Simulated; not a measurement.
# S4CdAl2, a composed functional: a self-consistent calculation at fixed positions

Program: an electronic-structure code (development build), plane waves with its own PAW datasets. The cell is disordered. It was generated, and needn't be a real material.

## Input

Lengths are in Å, energies in eV and positions fractional. Keys for the starting density, mixing and convergence are left out.

```yaml
crystal:
  lattice:
    - [4.648609, -0.958053, -0.044997]
    - [0.309217, 5.318422, -0.212621]
    - [0.172597, -0.595505, 6.419415]
  atoms:
    - { symbol: S, position: [0.50194, 0.372391, 0.460511] }
    - { symbol: S, position: [0.846329, 0.499018, 0.140321] }
    - { symbol: S, position: [0.369175, 0.780702, 0.017549] }
    - { symbol: S, position: [0.191435, 0.215667, 0.895872] }
    - { symbol: Cd, position: [0.965833, 0.043389, 0.319302] }
    - { symbol: Al, position: [0.887355, 0.665679, 0.749098] }
    - { symbol: Al, position: [0.428706, 0.883506, 0.581938] }
kpoints:
  mp_grid: { grid: [4, 4, 3], shift: [0.0, 0.5, 0.0] }
magnetization:
  spin_polarized: false
scf:
  occupations: { method: methfessel_paxton, width: 0.051 }
  lower_state_search: "off"
hamiltonian:
  pseudopotentials: { kind: paw }
  xc: { exchange: b88, correlation: lda }
basis:
  ecutwfc: 420
```

## Result

- Free energy: -13120.8491 eV per cell, -1874.4070 eV per atom (its zero depends on the PAW datasets)
- Energy extrapolated to zero smearing: -13120.8487 eV per cell
- Valence electrons: 50
- k-points at the start of the run: 24
- Spin: not polarised

Electrons near each atom are the smooth valence density's integral over a sphere (radii in Å: S 1.32, Cd 1.40, Al 1.40). The spheres may overlap, only waves up to 11 Å⁻¹ are summed, and the values aren't ionic charges.

| Atom | Electrons |
|---|---|
| S 1 | 5.13 |
| S 2 | 5.05 |
| S 3 | 5.06 |
| S 4 | 5.05 |
| Cd 5 | 18.53 |
| Al 6 | 1.65 |
| Al 7 | 1.72 |

Long-wave Fourier components of the smooth valence density, as its integral over the cell times exp(-iG·r), in electrons:

| h k l | d, Å | Re | Im |
|---|---|---|---|
| 0 0 1 | 6.393 | -2.07 | -15.9 |
| 0 1 0 | 5.234 | 11.1 | -5.41 |
| 1 0 0 | 4.696 | 12.8 | 0.25 |
| 0 1 -1 | 4.327 | -2.43 | 14.6 |
| 0 1 1 | 3.820 | -8.42 | -5.38 |
| 1 0 1 | 3.816 | 4.34 | -17.4 |
| 1 -1 0 | 3.769 | 13.7 | 3.38 |
| 1 0 -1 | 3.755 | -8.84 | 8.42 |
| 1 -1 1 | 3.407 | -4.25 | -9.11 |
| 1 1 0 | 3.274 | 13.1 | -5.46 |
| 0 0 2 | 3.197 | -3.69 | 10.9 |
| 1 -1 -1 | 3.108 | -11.7 | 7.87 |
| 1 1 -1 | 2.997 | -7.24 | 7.52 |
| 0 1 -2 | 2.896 | -14.9 | -9.22 |

This state isn't known to be the ground state.
